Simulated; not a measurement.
# Ta4O12Ag4, r2SCAN: a self-consistent calculation at fixed positions

Program: an electronic-structure code (development build), plane waves with its own PAW datasets. The cell is a slab in vacuum. It was generated, and needn't be a real material.

## Input

Lengths are in Å, energies in eV and positions fractional. Keys for the starting density, mixing and convergence are left out.

```yaml
crystal:
  lattice:
    - [5.646279, 0.0, 0.0]
    - [0.017499, -5.723842, 0.0]
    - [0.0, 0.0, 21.99041422]
  atoms:
    - { symbol: Ta, position: [0.853708, 0.867354, 0.36649662] }
    - { symbol: Ta, position: [0.353717, 0.368808, 0.54703885] }
    - { symbol: Ta, position: [0.353019, 0.375874, 0.36365975] }
    - { symbol: Ta, position: [0.864772, 0.883506, 0.5481378] }
    - { symbol: O, position: [0.432333, 0.362319, 0.45820624] }
    - { symbol: O, position: [0.927633, 0.87395, 0.64422395] }
    - { symbol: O, position: [0.086985, 0.582806, 0.37559325] }
    - { symbol: O, position: [0.574943, 0.110464, 0.55516978] }
    - { symbol: O, position: [0.588112, 0.65207, 0.35423078] }
    - { symbol: O, position: [0.104015, 0.172317, 0.53861411] }
    - { symbol: O, position: [0.642788, 0.138257, 0.36092401] }
    - { symbol: O, position: [0.140873, 0.654079, 0.54261014] }
    - { symbol: O, position: [0.793847, 0.861659, 0.45824477] }
    - { symbol: O, position: [0.297968, 0.369429, 0.64100657] }
    - { symbol: O, position: [0.137159, 0.086564, 0.3785682] }
    - { symbol: O, position: [0.648323, 0.588491, 0.55896433] }
    - { symbol: Ag, position: [0.863927, 0.380314, 0.4567276] }
    - { symbol: Ag, position: [0.366651, 0.873501, 0.64576922] }
    - { symbol: Ag, position: [0.367766, 0.872391, 0.4594537] }
    - { symbol: Ag, position: [0.860245, 0.387268, 0.64115508] }
kpoints:
  mp_grid: { grid: [3, 3, 1], shift: [0.0, 0.0, 0.0] }
magnetization:
  spin_polarized: false
scf:
  occupations: { method: fermi_dirac }
hamiltonian:
  pseudopotentials: { kind: paw }
  xc: r2scan
basis:
  ecutwfc: 500
efield:
  axis: 3
  dipole_correction: true
  amplitude: -0.219
```

## Result

- Free energy: -77019.0032 eV per cell, -3850.9502 eV per atom (its zero depends on the PAW datasets)
- Energy extrapolated to zero smearing: -77018.9095 eV per cell
- Valence electrons: 200
- k-points at the start of the run: 5
- Spin: not polarised

Electrons near each atom are the smooth valence density's integral over a sphere (radii in Å: Ta 1.40, O 0.95, Ag 1.40). The spheres may overlap, only waves up to 11 Å⁻¹ are summed, and the values aren't ionic charges.

| Atom | Electrons |
|---|---|
| Ta 1 | 11.38 |
| Ta 2 | 11.90 |
| Ta 3 | 11.18 |
| Ta 4 | 11.17 |
| O 5 | 5.69 |
| O 6 | 5.48 |
| O 7 | 5.75 |
| O 8 | 5.76 |
| O 9 | 5.72 |
| O 10 | 5.83 |
| O 11 | 5.71 |
| O 12 | 5.74 |
| O 13 | 5.72 |
| O 14 | 5.51 |
| O 15 | 5.69 |
| O 16 | 5.69 |
| Ag 17 | 17.82 |
| Ag 18 | 17.69 |
| Ag 19 | 17.82 |
| Ag 20 | 17.71 |

Long-wave Fourier components of the smooth valence density, as its integral over the cell times exp(-iG·r), in electrons:

| h k l | d, Å | Re | Im |
|---|---|---|---|
| 0 0 1 | 21.990 | -159 | 4.08 |
| 0 0 2 | 10.995 | 65.0 | -2.74 |
| 0 0 3 | 7.330 | 18.3 | -3.87 |
| 0 1 0 | 5.724 | -1.94 | 0.44 |
| 1 0 0 | 5.646 | -0.69 | -0.13 |
| 0 1 1 | 5.539 | 1.27 | 0.42 |
| 0 1 -1 | 5.539 | 1.80 | 0.53 |
| 0 0 4 | 5.498 | -44.0 | 9.88 |
| 1 0 1 | 5.469 | 3.88 | 2.94 |
| 1 0 -1 | 5.469 | -3.00 | -3.02 |
| 0 1 2 | 5.077 | -0.72 | -1.27 |
| 0 1 -2 | 5.077 | -0.25 | -3.02 |
| 1 0 2 | 5.023 | -4.02 | -2.58 |
| 1 0 -2 | 5.023 | 3.27 | 3.27 |

This state isn't known to be the ground state.
